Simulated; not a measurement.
# Be2Ga2, PBE: a self-consistent calculation at fixed positions

Program: an electronic-structure code (development build), plane waves with its own PAW datasets. The cell is a known structure type with other elements put in, at an estimated volume. It was generated, and needn't be a real material.

## Input

Lengths are in Å, energies in eV and positions fractional. Keys for the starting density, mixing and convergence are left out.

```yaml
crystal:
  lattice:
    - [3.254107, 0.0, 0.0]
    - [-1.627054, 2.818141, 0.0]
    - [0.0, 0.0, 5.284405]
  atoms:
    - { symbol: Be, position: [0.33333, 0.66667, 0.0] }
    - { symbol: Be, position: [0.66666, 0.33333, 0.5] }
    - { symbol: Ga, position: [0.33333, 0.66667, 0.3775] }
    - { symbol: Ga, position: [0.66666, 0.33333, 0.8775] }
kpoints:
  mp_grid: { grid: [6, 6, 4], shift: [0.0, 0.0, 0.0] }
magnetization:
  spin_polarized: false
scf:
  occupations: { method: fermi_dirac }
  lower_state_search: "off"
hamiltonian:
  pseudopotentials: { kind: paw }
  xc: pbe
basis:
  ecutwfc: 420
```

## Result

- Free energy: -7745.2711 eV per cell, -1936.3178 eV per atom (its zero depends on the PAW datasets)
- Energy extrapolated to zero smearing: -7745.2501 eV per cell
- Valence electrons: 30
- k-points at the start of the run: 21
- Spin: not polarised

Electrons near each atom are the smooth valence density's integral over a sphere (radii in Å: Be 1.31, Ga 1.40). The spheres may overlap, only waves up to 11 Å⁻¹ are summed, and the values aren't ionic charges.

| Atom | Electrons |
|---|---|
| Be 1 | 2.87 |
| Be 2 | 2.87 |
| Ga 3 | 12.63 |
| Ga 4 | 12.63 |

Long-wave Fourier components of the smooth valence density, as its integral over the cell times exp(-iG·r), in electrons:

| h k l | d, Å | Re | Im |
|---|---|---|---|
| 1 0 0 | 2.818 | -9.25 | 0.00 |
| 1 -1 0 | 2.818 | -9.25 | 0.00 |
| 0 1 0 | 2.818 | -9.25 | 0.00 |
| 0 0 2 | 2.642 | 1.38 | 16.8 |
| 1 0 1 | 2.487 | -9.74 | 9.47 |
| 1 0 -1 | 2.487 | 9.74 | 9.47 |
| 1 -1 1 | 2.487 | 9.74 | -9.47 |
| 1 -1 -1 | 2.487 | -9.74 | -9.47 |
| 0 1 1 | 2.487 | 9.74 | -9.47 |
| 0 1 -1 | 2.487 | -9.74 | -9.47 |
| 1 0 2 | 1.927 | -0.24 | -6.69 |
| 1 0 -2 | 1.927 | -0.24 | 6.69 |
| 1 -1 2 | 1.927 | -0.24 | -6.69 |
| 1 -1 -2 | 1.927 | -0.24 | 6.69 |

This state isn't known to be the ground state.
